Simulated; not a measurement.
# NMn3Zn, r2SCAN: a self-consistent calculation at fixed positions

Program: an electronic-structure code (development build), plane waves with its own PAW datasets. The cell is a known structure type with other elements put in, at an estimated volume. It was generated, and needn't be a real material.

## Input

Lengths are in Å, energies in eV and positions fractional. Keys for the starting density, mixing and convergence are left out.

```yaml
crystal:
  lattice:
    - [3.958914, 0.0, 0.0]
    - [0.0, 3.958914, 0.0]
    - [0.0, 0.0, 3.958914]
  atoms:
    - { symbol: "N", position: [0.0, 0.0, 0.0] }
    - { symbol: Mn, position: [0.0, 0.5, 0.5] }
    - { symbol: Mn, position: [0.5, 0.0, 0.5] }
    - { symbol: Mn, position: [0.5, 0.5, 0.0] }
    - { symbol: Zn, position: [0.5, 0.5, 0.5] }
kpoints:
  mp_grid: { grid: [5, 5, 5], shift: [0.0, 0.0, 0.0] }
magnetization:
  spin_polarized: false
scf:
  occupations: { method: gaussian, width: 0.0138 }
  lower_state_search: "off"
hamiltonian:
  pseudopotentials: { kind: paw }
  xc: r2scan
basis:
  ecutwfc: 500
```

## Result

- Free energy: -15405.0275 eV per cell, -3081.0055 eV per atom (its zero depends on the PAW datasets)
- Energy extrapolated to zero smearing: -15405.0269 eV per cell
- Valence electrons: 62
- k-points at the start of the run: 10
- Spin: not polarised

Electrons near each atom are the smooth valence density's integral over a sphere (radii in Å: N 1.02, Mn 1.40, Zn 1.40). The spheres may overlap, only waves up to 11 Å⁻¹ are summed, and the values aren't ionic charges.

| Atom | Electrons |
|---|---|
| N 1 | 4.28 |
| Mn 2 | 15.06 |
| Mn 3 | 15.06 |
| Mn 4 | 15.06 |
| Zn 5 | 14.56 |

Long-wave Fourier components of the smooth valence density, as its integral over the cell times exp(-iG·r), in electrons:

| h k l | d, Å | Re | Im |
|---|---|---|---|
| 0 0 1 | 3.959 | -17.7 | 0.00 |
| 0 1 0 | 3.959 | -17.7 | 0.00 |
| 1 0 0 | 3.959 | -17.7 | 0.00 |
| 0 1 1 | 2.799 | 1.33 | 0.00 |
| 0 1 -1 | 2.799 | 1.33 | 0.00 |
| 1 0 1 | 2.799 | 1.33 | 0.00 |
| 1 0 -1 | 2.799 | 1.33 | 0.00 |
| 1 1 0 | 2.799 | 1.33 | 0.00 |
| 1 -1 0 | 2.799 | 1.33 | 0.00 |
| 1 1 1 | 2.286 | 20.9 | 0.00 |
| 1 1 -1 | 2.286 | 20.9 | 0.00 |
| 1 -1 1 | 2.286 | 20.9 | 0.00 |
| 1 -1 -1 | 2.286 | 20.9 | 0.00 |
| 0 0 2 | 1.980 | 30.3 | 0.00 |

This state isn't known to be the ground state.
